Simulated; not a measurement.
# Os2Si2Sm, r2SCAN: a self-consistent calculation at fixed positions

Program: an electronic-structure code (development build), plane waves with its own PAW datasets. The cell is strained, with displaced atoms. It was generated, and needn't be a real material.

## Input

Lengths are in Å, energies in eV and positions fractional. Keys for the starting density, mixing and convergence are left out.

```yaml
crystal:
  lattice:
    - [0.041172, 4.340508, -0.035378]
    - [4.264566, 0.041172, 0.018864]
    - [2.130563, 2.232673, -4.984862]
  atoms:
    - { symbol: Os, position: [0.743695, 0.247453, 0.485795] }
    - { symbol: Os, position: [0.250612, 0.77336, 0.495793] }
    - { symbol: Si, position: [0.397044, 0.389771, 0.241199] }
    - { symbol: Si, position: [0.625983, 0.623631, 0.767077] }
    - { symbol: Sm, position: [0.00051, 0.986685, 0.988119] }
kpoints:
  mp_grid: { grid: [5, 5, 4], shift: [0.5, 0.5, 0.5] }
magnetization:
  spin_polarized: false
scf:
  occupations: { method: fermi_dirac }
  lower_state_search: standard
hamiltonian:
  pseudopotentials: { kind: paw }
  xc: r2scan
basis:
  ecutwfc: 500
```

## Result

- Free energy: -32329.3753 eV per cell, -6465.8751 eV per atom (its zero depends on the PAW datasets)
- Energy extrapolated to zero smearing: -32329.2723 eV per cell
- Valence electrons: 56
- k-points at the start of the run: 50
- Spin: not polarised

Electrons near each atom are the smooth valence density's integral over a sphere (radii in Å: Os 1.40, Si 1.40, Sm 1.40). The spheres may overlap, only waves up to 11 Å⁻¹ are summed, and the values aren't ionic charges.

| Atom | Electrons |
|---|---|
| Os 1 | 14.87 |
| Os 2 | 14.87 |
| Si 3 | 3.87 |
| Si 4 | 3.69 |
| Sm 5 | 13.65 |

Long-wave Fourier components of the smooth valence density, as the integral over the cell of the density times exp(-iG·r), in electrons:

| h k l | d, Å | Re | Im |
|---|---|---|---|
| 0 0 1 | 4.976 | -13.1 | -0.59 |
| 1 0 1 | 4.002 | 9.33 | 1.16 |
| 1 0 0 | 3.954 | 7.44 | 0.17 |
| 0 1 0 | 3.932 | 9.76 | 0.91 |
| 0 1 1 | 3.906 | 5.27 | 1.92 |
| 1 1 1 | 3.071 | -7.50 | 0.83 |
| 1 -1 0 | 3.013 | -7.39 | -2.38 |
| 1 0 2 | 2.657 | 7.06 | 0.81 |
| 0 1 -1 | 2.630 | 7.53 | 0.15 |
| 1 1 2 | 2.619 | 22.6 | 2.75 |
| 1 0 -1 | 2.615 | 8.05 | -0.62 |
| 1 1 0 | 2.607 | 22.9 | -0.12 |
| 0 1 2 | 2.607 | 10.2 | 1.75 |
| 1 -1 1 | 2.598 | 22.7 | 2.07 |

This state isn't known to be the ground state. Spin polarisation was switched off, and a magnetic state may lie much lower.
